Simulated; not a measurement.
# CH4, a composed functional: a self-consistent calculation at fixed positions

Program: an electronic-structure code (development build), plane waves with its own PAW datasets. The system is an isolated atom, molecule or cluster in a periodic box.

## Input

Lengths are in Å, energies in eV and positions fractional. Keys for the starting density, mixing and convergence are left out.

```yaml
crystal:
  lattice:
    - [10.756368, 0.0, 0.0]
    - [0.0, 10.604748, 0.0]
    - [0.0, 0.0, 10.739158]
  atoms:
    - { symbol: C, position: [0.514789176, 0.499244666, 0.490316243] }
    - { symbol: H, position: [0.522811225, 0.42664949, 0.421309611] }
    - { symbol: H, position: [0.579364497, 0.57335051, 0.472042758] }
    - { symbol: H, position: [0.420635503, 0.534039823, 0.492742694] }
    - { symbol: H, position: [0.53723247, 0.458329656, 0.578690389] }
kpoints:
  mp_grid: { grid: [1, 1, 1], shift: [0, 0, 0] }
magnetization:
  spin_polarized: false
scf:
  occupations: { method: fermi_dirac, width: 0.0117 }
hamiltonian:
  pseudopotentials: { kind: paw }
  xc: { preset: r2scan0, exx: 0.099 }
basis:
  ecutwfc: 500
```

## Result

- Free energy: -316.6425 eV per cell, -63.3285 eV per atom (its zero depends on the PAW datasets)
- Valence electrons: 8
- k-points at the start of the run: 1
- Spin: not polarised

Electrons near each atom are the smooth valence density's integral over a sphere (radii in Å: C 1.06, H 0.66). The spheres may overlap, only waves up to 11 Å⁻¹ are summed, and the values aren't ionic charges.

| Atom | Electrons |
|---|---|
| C 1 | 4.69 |
| H 2 | 0.90 |
| H 3 | 0.90 |
| H 4 | 0.89 |
| H 5 | 0.90 |

Long-wave Fourier components of the smooth valence density, as its integral over the cell times exp(-iG·r), in electrons:

| h k l | d, Å | Re | Im |
|---|---|---|---|
| 1 0 0 | 10.756 | -7.43 | 0.71 |
| 0 0 1 | 10.739 | -7.46 | -0.45 |
| 0 1 0 | 10.605 | -7.45 | -0.06 |
| 1 0 1 | 7.600 | 6.96 | -0.23 |
| 1 0 -1 | 7.600 | 6.88 | -1.06 |
| 1 1 0 | 7.552 | 6.94 | -0.52 |
| 1 -1 0 | 7.552 | 6.91 | -0.75 |
| 0 1 1 | 7.546 | 6.95 | 0.38 |
| 0 1 -1 | 7.546 | 6.96 | -0.39 |
| 1 1 1 | 6.177 | -6.48 | 0.19 |
| 1 1 -1 | 6.177 | -6.45 | 0.86 |
| 1 -1 1 | 6.177 | -6.50 | 0.24 |
| 1 -1 -1 | 6.177 | -6.42 | 1.00 |
| 2 0 0 | 5.378 | 5.95 | -1.25 |

This state isn't known to be the ground state.
